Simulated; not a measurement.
# Co2Ta4, a composed functional: a self-consistent calculation at fixed positions

Program: an electronic-structure code (development build), plane waves with its own PAW datasets. The cell matches entry 1524529 of the Crystallography Open Database, at 1.032 times its volume per atom.

## Input

Lengths are in Å, energies in eV and positions fractional. Keys for the starting density, mixing and convergence are left out.

```yaml
crystal:
  lattice:
    - [0.0, 0.0, 5.022265]
    - [3.09078, -3.09078, 2.511132]
    - [3.09078, 3.09078, -2.511132]
  atoms:
    - { symbol: Co, position: [0.25, 0.0, 0.0], spin: 3.0 }
    - { symbol: Co, position: [0.75, 0.0, 0.0], spin: -3.0 }
    - { symbol: Ta, position: [0.6602, 0.5, 0.8204], spin: 0.0 }
    - { symbol: Ta, position: [0.1602, 0.1796, 0.5], spin: 0.0 }
    - { symbol: Ta, position: [0.3398, 0.5, 0.1796], spin: 0.0 }
    - { symbol: Ta, position: [0.8398, 0.8204, 0.5], spin: 0.0 }
kpoints:
  mp_grid: { grid: [5, 4, 4], shift: [0, 0, 0] }
magnetization:
  spin_polarized: true
scf:
  occupations: { method: fermi_dirac }
hamiltonian:
  pseudopotentials: { kind: paw }
  xc: { preset: r2scan0, exx: 0.16 }
basis:
  ecutwfc: 500
```

## Result

- Free energy: -50025.5705 eV per cell, -8337.5951 eV per atom (its zero depends on the PAW datasets)
- Energy extrapolated to zero smearing: -50025.5316 eV per cell
- Valence electrons: 86
- k-points at the start of the run: 27
- Spin: collinear
- Total spin moment of the cell: about 0.3 μB

Electrons near each atom are the smooth valence density's integral over a sphere (radii in Å: Co 1.39, Ta 1.40). The spheres may overlap, only waves up to 11 Å⁻¹ are summed, and the values aren't ionic charges. The spin moments are the program's own, from other spheres that don't overlap.

| Atom | Electrons | Spin moment, μB |
|---|---|---|
| Co 1 | 17.25 | 1.48 |
| Co 2 | 17.26 | -1.36 |
| Ta 3 | 11.18 | 0.02 |
| Ta 4 | 11.18 | 0.02 |
| Ta 5 | 11.18 | 0.02 |
| Ta 6 | 11.18 | 0.02 |

Long-wave Fourier components of the smooth valence density, as its integral over the cell times exp(-iG·r), in electrons:

| h k l | d, Å | Re | Im |
|---|---|---|---|
| 0 0 1 | 4.371 | 18.7 | 0.00 |
| 0 1 0 | 4.371 | 18.7 | 0.00 |
| 0 1 1 | 3.091 | 14.0 | 0.00 |
| 0 1 -1 | 3.091 | 14.0 | 0.00 |
| 2 1 -1 | 2.511 | -2.45 | 0.00 |
| 1 0 1 | 2.422 | -14.7 | 0.02 |
| 1 0 -2 | 2.422 | 14.7 | 0.02 |
| 1 1 1 | 2.422 | 14.7 | 0.02 |
| 1 1 -2 | 2.422 | -14.7 | 0.02 |
| 1 -1 0 | 2.422 | 14.7 | 0.02 |
| 1 -1 -1 | 2.422 | -14.7 | 0.02 |
| 1 2 0 | 2.422 | -14.7 | 0.02 |
| 1 2 -1 | 2.422 | 14.7 | 0.02 |
| 0 0 2 | 2.186 | 23.5 | 0.00 |

This state isn't known to be the ground state.
